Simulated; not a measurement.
# Er4Co2Si4, a composed functional: a self-consistent calculation at fixed positions

Program: an electronic-structure code (development build), plane waves with its own PAW datasets. The cell is strained, with displaced atoms. It was generated, and needn't be a real material.

## Input

Lengths are in Å, energies in eV and positions fractional. Keys for the starting density, mixing and convergence are left out.

```yaml
crystal:
  lattice:
    - [-0.040367, 4.017348, -0.038364]
    - [5.114576, -2.059133, -0.04234]
    - [-0.316179, 2.09352, -8.78338]
  atoms:
    - { symbol: Er, position: [0.973697, 0.689784, 0.667985] }
    - { symbol: Er, position: [0.990589, 0.341294, 0.33798] }
    - { symbol: Co, position: [0.297861, 0.909148, 0.361215] }
    - { symbol: Co, position: [0.681028, 0.075448, 0.639069] }
    - { symbol: Si, position: [0.477955, 0.868363, 0.876752] }
    - { symbol: Si, position: [0.526114, 0.112405, 0.102464] }
    - { symbol: Si, position: [0.381496, 0.249127, 0.562358] }
    - { symbol: Si, position: [0.65189, 0.730227, 0.462184] }
    - { symbol: Er, position: [0.170443, 0.271688, 0.911189] }
    - { symbol: Er, position: [0.807183, 0.724492, 0.125287] }
kpoints:
  mp_grid: { grid: [5, 4, 2], shift: [0.5, 0.5, 0.5] }
magnetization:
  spin_polarized: false
scf:
  occupations: { method: fermi_dirac, width: 0.0636 }
  lower_state_search: "off"
hamiltonian:
  pseudopotentials: { kind: paw }
  xc: { exchange: { b88: 0.73, slater: 0.27 }, correlation: vwn5 }
basis:
  ecutwfc: 420
```

## Result

- Free energy: -61270.9638 eV per cell, -6127.0964 eV per atom (its zero depends on the PAW datasets)
- Energy extrapolated to zero smearing: -61270.4077 eV per cell
- Valence electrons: 138
- k-points at the start of the run: 20
- Spin: not polarised

Electrons near each atom are the smooth valence density's integral over a sphere (radii in Å: Er 1.40, Co 1.39, Si 1.40). The spheres may overlap, only waves up to 11 Å⁻¹ are summed, and the values aren't ionic charges.

| Atom | Electrons |
|---|---|
| Er 1 | 20.26 |
| Er 2 | 20.18 |
| Co 3 | 16.91 |
| Co 4 | 17.18 |
| Si 5 | 3.66 |
| Si 6 | 3.68 |
| Si 7 | 3.85 |
| Si 8 | 3.73 |
| Er 9 | 20.19 |
| Er 10 | 20.15 |

Long-wave Fourier components of the smooth valence density, as its integral over the cell times exp(-iG·r), in electrons:

| h k l | d, Å | Re | Im |
|---|---|---|---|
| 0 0 1 | 8.766 | -11.3 | -2.42 |
| 0 1 0 | 5.093 | 7.55 | 3.11 |
| 0 1 -1 | 4.445 | -14.5 | -7.67 |
| 0 0 2 | 4.383 | -10.1 | -1.65 |
| 0 1 1 | 4.363 | -3.99 | 0.12 |
| 1 -1 1 | 3.697 | 37.3 | 6.21 |
| 1 -1 0 | 3.658 | -7.55 | -1.89 |
| 1 0 1 | 3.639 | -1.64 | -4.57 |
| 1 0 0 | 3.624 | 30.2 | 4.30 |
| 0 1 -2 | 3.358 | -34.5 | -5.75 |
| 0 1 2 | 3.288 | 38.0 | -11.4 |
| 1 -1 2 | 3.201 | -9.82 | -1.40 |
| 1 0 2 | 3.147 | 39.2 | -3.25 |
| 1 -1 -1 | 3.126 | 35.1 | 2.04 |

This state isn't known to be the ground state.
